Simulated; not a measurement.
# In2Pr2Ag4, r2SCAN: a self-consistent calculation at fixed positions

Program: an electronic-structure code (development build), plane waves with its own PAW datasets. The cell is strained, with displaced atoms. It was generated, and needn't be a real material.

## Input

Lengths are in Å, energies in eV and positions fractional. Keys for the starting density, mixing and convergence are left out.

```yaml
crystal:
  lattice:
    - [-3.542133, 0.06284, 3.486298]
    - [3.60007, 0.030221, 3.544234]
    - [-0.032619, 7.119929, 0.093061]
  atoms:
    - { symbol: In, position: [0.011929, 0.027137, 0.987106] }
    - { symbol: In, position: [0.513907, 0.537711, 0.503154] }
    - { symbol: Pr, position: [0.032577, 0.036921, 0.504466] }
    - { symbol: Pr, position: [0.471139, 0.483825, 0.967603] }
    - { symbol: Ag, position: [0.023576, 0.51083, 0.217315] }
    - { symbol: Ag, position: [0.51018, 0.052699, 0.744263] }
    - { symbol: Ag, position: [0.021815, 0.481273, 0.758322] }
    - { symbol: Ag, position: [0.513403, 0.014427, 0.2727] }
kpoints:
  mp_grid: { grid: [4, 4, 3], shift: [0.0, 0.0, 0.5] }
magnetization:
  spin_polarized: false
scf:
  occupations: { method: gaussian, width: 0.1185 }
  lower_state_search: standard
hamiltonian:
  pseudopotentials: { kind: paw }
  xc: r2scan
basis:
  ecutwfc: 500
```

## Result

- Free energy: -55535.5336 eV per cell, -6941.9417 eV per atom (its zero depends on the PAW datasets)
- Energy extrapolated to zero smearing: -55535.4266 eV per cell
- Valence electrons: 128
- k-points at the start of the run: 26
- Spin: not polarised

Electrons near each atom are the smooth valence density's integral over a sphere (radii in Å: In 1.40, Pr 1.40, Ag 1.40). The spheres may overlap, only waves up to 11 Å⁻¹ are summed, and the values aren't ionic charges.

| Atom | Electrons |
|---|---|
| In 1 | 11.49 |
| In 2 | 11.46 |
| Pr 3 | 10.43 |
| Pr 4 | 10.51 |
| Ag 5 | 18.10 |
| Ag 6 | 18.22 |
| Ag 7 | 18.24 |
| Ag 8 | 18.10 |

Long-wave Fourier components of the smooth valence density, as its integral over the cell times exp(-iG·r), in electrons:

| h k l | d, Å | Re | Im |
|---|---|---|---|
| 0 0 1 | 7.118 | 1.11 | 4.20 |
| 0 1 0 | 5.051 | -0.86 | -10.0 |
| 1 0 0 | 4.968 | -0.28 | -5.65 |
| 0 1 1 | 4.143 | 3.23 | -4.00 |
| 1 0 1 | 4.123 | 10.6 | -2.77 |
| 0 1 -1 | 4.096 | -10.0 | -0.67 |
| 1 0 -1 | 4.027 | 9.52 | -1.48 |
| 1 -1 0 | 3.571 | -24.4 | 3.74 |
| 0 0 2 | 3.559 | -24.2 | 2.21 |
| 1 1 0 | 3.514 | -25.3 | 5.34 |
| 1 -1 1 | 3.204 | -0.19 | 3.10 |
| 1 1 1 | 3.184 | -1.04 | 7.16 |
| 1 -1 -1 | 3.179 | -2.04 | -2.30 |
| 1 1 -1 | 3.118 | -0.33 | 2.54 |

This state isn't known to be the ground state.
